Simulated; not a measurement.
# Ta4Ni2S10, a composed functional: a self-consistent calculation at fixed positions

Program: an electronic-structure code (development build), plane waves with its own PAW datasets. The cell is a slab in vacuum. It was generated, and needn't be a real material.

## Input

Lengths are in Å, energies in eV and positions fractional. Keys for the starting density, mixing and convergence are left out.

```yaml
crystal:
  lattice:
    - [6.44674, 0.0, 0.0]
    - [-0.016565, -14.716944, 0.0]
    - [0.0, 0.0, 9.823417]
  atoms:
    - { symbol: Ta, position: [0.463605, 0.885729, 0.02471] }
    - { symbol: Ta, position: [0.381201, 0.377084, 0.171686] }
    - { symbol: Ta, position: [0.32559, 0.122809, 0.216924] }
    - { symbol: Ta, position: [0.470969, 0.609594, 0.007975] }
    - { symbol: Ni, position: [0.333613, 0.740299, 0.159996] }
    - { symbol: Ni, position: [0.489609, 0.235953, 0.032726] }
    - { symbol: S, position: [0.028219, 0.463652, 0.266857] }
    - { symbol: S, position: [0.548092, 0.964604, 0.264464] }
    - { symbol: S, position: [0.495057, 0.531665, 0.265468] }
    - { symbol: S, position: [0.012117, 0.036264, 0.263675] }
    - { symbol: S, position: [0.085777, 0.84382, 0.067049] }
    - { symbol: S, position: [0.733835, 0.361805, 0.122765] }
    - { symbol: S, position: [0.712228, 0.146862, 0.140961] }
    - { symbol: S, position: [0.095595, 0.647115, 0.101321] }
    - { symbol: S, position: [0.169656, 0.242744, 0.125743] }
    - { symbol: S, position: [0.656363, 0.74663, 0.10135] }
kpoints:
  mp_grid: { grid: [3, 2, 1], shift: [0.5, 0.0, 0.0] }
magnetization:
  spin_polarized: false
scf:
  occupations: { method: fermi_dirac }
  lower_state_search: "off"
hamiltonian:
  pseudopotentials: { kind: paw }
  xc:
    exchange: { pbe: { weight: 1.0, kappa: 0.736, mu: 0.2784 } }
    correlation: pbe
basis:
  ecutwfc: 420
```

## Result

- Free energy: -60878.5602 eV per cell, -3804.9100 eV per atom (its zero depends on the PAW datasets)
- Energy extrapolated to zero smearing: -60878.2180 eV per cell
- Valence electrons: 148
- k-points at the start of the run: 4
- Spin: not polarised

Electrons near each atom are the smooth valence density's integral over a sphere (radii in Å: Ta 1.40, Ni 1.38, S 1.32). The spheres may overlap, only waves up to 11 Å⁻¹ are summed, and the values aren't ionic charges.

| Atom | Electrons |
|---|---|
| Ta 1 | 10.84 |
| Ta 2 | 11.01 |
| Ta 3 | 11.07 |
| Ta 4 | 10.82 |
| Ni 5 | 17.92 |
| Ni 6 | 17.66 |
| S 7 | 4.95 |
| S 8 | 5.06 |
| S 9 | 5.09 |
| S 10 | 5.12 |
| S 11 | 5.12 |
| S 12 | 5.20 |
| S 13 | 5.17 |
| S 14 | 5.19 |
| S 15 | 5.59 |
| S 16 | 5.40 |

Long-wave Fourier components of the smooth valence density, as the integral over the cell of the density times exp(-iG·r), in electrons:

| h k l | d, Å | Re | Im |
|---|---|---|---|
| 0 1 0 | 14.717 | -0.18 | -1.13 |
| 0 0 1 | 9.823 | 81.4 | -86.6 |
| 0 1 1 | 8.171 | -6.57 | 3.51 |
| 0 1 -1 | 8.171 | 3.26 | 4.74 |
| 0 2 0 | 7.359 | -26.5 | -5.41 |
| 1 0 0 | 6.447 | -52.0 | -32.7 |
| 1 -1 0 | 5.907 | -6.10 | -1.85 |
| 1 1 0 | 5.903 | 9.08 | 3.07 |
| 0 2 1 | 5.889 | -38.2 | 7.13 |
| 0 2 -1 | 5.889 | -30.8 | -8.94 |
| 1 0 1 | 5.390 | -62.7 | 4.78 |
| 1 0 -1 | 5.390 | -15.4 | -36.5 |
| 1 -1 1 | 5.063 | -5.76 | -1.96 |
| 1 -1 -1 | 5.063 | -7.91 | -7.71 |

This state isn't known to be the ground state. Spin polarisation was switched off, and a magnetic state may lie much lower.
